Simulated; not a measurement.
# Ga15N16, r2SCAN: a self-consistent calculation at fixed positions

Program: an electronic-structure code (development build), plane waves with its own PAW datasets. The cell is a slab in vacuum. It was generated, and needn't be a real material.

## Input

Lengths are in Å, energies in eV and positions fractional. Keys for the starting density, mixing and convergence are left out.

```yaml
crystal:
  lattice:
    - [13.14372188, 0.0, 0.0]
    - [-6.57186094, 11.38279705, 0.0]
    - [0.0, 0.0, 12.0]
  atoms:
    - { symbol: Ga, position: [0.0, 0.25, 0.5] }
    - { symbol: Ga, position: [0.0, 0.5, 0.5] }
    - { symbol: Ga, position: [0.0, 0.75, 0.5] }
    - { symbol: Ga, position: [0.25, 0.0, 0.5] }
    - { symbol: Ga, position: [0.25, 0.25, 0.5] }
    - { symbol: Ga, position: [0.25, 0.5, 0.5] }
    - { symbol: Ga, position: [0.25, 0.75, 0.5] }
    - { symbol: Ga, position: [0.5, 0.0, 0.5] }
    - { symbol: Ga, position: [0.5, 0.25, 0.5] }
    - { symbol: Ga, position: [0.5, 0.5, 0.5] }
    - { symbol: Ga, position: [0.5, 0.75, 0.5] }
    - { symbol: Ga, position: [0.75, 0.0, 0.5] }
    - { symbol: Ga, position: [0.75, 0.25, 0.5] }
    - { symbol: Ga, position: [0.75, 0.5, 0.5] }
    - { symbol: Ga, position: [0.75, 0.75, 0.5] }
    - { symbol: "N", position: [0.089186823, 0.178373646, 0.5], spin: 1.0 }
    - { symbol: "N", position: [0.083333333, 0.416666667, 0.5] }
    - { symbol: "N", position: [0.083333333, 0.666666667, 0.5] }
    - { symbol: "N", position: [0.089186823, 0.910813177, 0.5], spin: 1.0 }
    - { symbol: "N", position: [0.333333333, 0.166666667, 0.5] }
    - { symbol: "N", position: [0.333333333, 0.416666667, 0.5] }
    - { symbol: "N", position: [0.333333333, 0.666666667, 0.5] }
    - { symbol: "N", position: [0.333333333, 0.916666667, 0.5] }
    - { symbol: "N", position: [0.583333333, 0.166666667, 0.5] }
    - { symbol: "N", position: [0.583333333, 0.416666667, 0.5] }
    - { symbol: "N", position: [0.583333333, 0.666666667, 0.5] }
    - { symbol: "N", position: [0.583333333, 0.916666667, 0.5] }
    - { symbol: "N", position: [0.833333333, 0.166666667, 0.5] }
    - { symbol: "N", position: [0.833333333, 0.416666667, 0.5] }
    - { symbol: "N", position: [0.833333333, 0.666666667, 0.5] }
    - { symbol: "N", position: [0.821626354, 0.910813177, 0.5], spin: 1.0 }
kpoints:
  mp_grid: { grid: [2, 2, 1], shift: [0.0, 0.0, 0.0] }
magnetization:
  spin_polarized: true
scf:
  occupations: { method: fermi_dirac, width: 0.0159 }
hamiltonian:
  pseudopotentials: { kind: paw }
  xc: r2scan
basis:
  ecutwfc: 500
```

## Result

- Free energy: -63007.7233 eV per cell, -2032.5072 eV per atom (its zero depends on the PAW datasets)
- Energy extrapolated to zero smearing: -63007.7233 eV per cell
- Valence electrons: 275
- k-points at the start of the run: 4 (the crystal's symmetry wasn't imposed)
- Spin: collinear

Electrons near each atom are the smooth valence density's integral over a sphere (radii in Å: Ga 1.40, N 1.02). The spheres may overlap, only waves up to 11 Å⁻¹ are summed, and the values aren't ionic charges. The spin moments are the program's own, from other spheres that don't overlap.

| Atom | Electrons | Spin moment, μB |
|---|---|---|
| Ga 1 | 12.77 | 0.00 |
| Ga 2 | 12.65 | 0.00 |
| Ga 3 | 12.75 | 0.01 |
| Ga 4 | 12.75 | 0.01 |
| Ga 5 | 12.77 | 0.00 |
| Ga 6 | 12.65 | 0.00 |
| Ga 7 | 12.65 | 0.00 |
| Ga 8 | 12.64 | 0.00 |
| Ga 9 | 12.65 | 0.00 |
| Ga 10 | 12.65 | 0.00 |
| Ga 11 | 12.65 | 0.00 |
| Ga 12 | 12.75 | 0.01 |
| Ga 13 | 12.65 | 0.00 |
| Ga 14 | 12.65 | 0.00 |
| Ga 15 | 12.75 | 0.01 |
| N 16 | 4.75 | 0.62 |
| N 17 | 4.93 | 0.03 |
| N 18 | 4.93 | 0.05 |
| N 19 | 4.74 | 0.60 |
| N 20 | 4.93 | 0.02 |
| N 21 | 4.93 | 0.03 |
| N 22 | 4.93 | 0.01 |
| N 23 | 4.93 | 0.05 |
| N 24 | 4.93 | 0.00 |
| N 25 | 4.93 | 0.00 |
| N 26 | 4.93 | 0.05 |
| N 27 | 4.93 | 0.05 |
| N 28 | 4.93 | 0.02 |
| N 29 | 4.93 | 0.00 |
| N 30 | 4.94 | -0.01 |
| N 31 | 4.74 | 0.60 |

Long-wave Fourier components of the smooth valence density, as the integral over the cell of the density times exp(-iG·r), in electrons:

| h k l | d, Å | Re | Im |
|---|---|---|---|
| 0 0 1 | 12.000 | -267 | 0.00 |
| 0 1 0 | 11.383 | -13.0 | 0.23 |
| 1 0 0 | 11.383 | -13.0 | -0.09 |
| 1 -1 0 | 11.383 | -13.0 | 0.09 |
| 0 1 1 | 8.258 | 12.6 | -0.17 |
| 0 1 -1 | 8.258 | 12.6 | -0.17 |
| 1 0 1 | 8.258 | 12.6 | 0.11 |
| 1 0 -1 | 8.258 | 12.6 | 0.11 |
| 1 -1 1 | 8.258 | 12.6 | -0.11 |
| 1 -1 -1 | 8.258 | 12.6 | -0.11 |
| 1 1 0 | 6.572 | -12.6 | 0.10 |
| 1 -2 0 | 6.572 | -12.6 | -0.10 |
| 2 -1 0 | 6.572 | -12.7 | 0.00 |
| 0 0 2 | 6.000 | 247 | 0.00 |

This state isn't known to be the ground state.
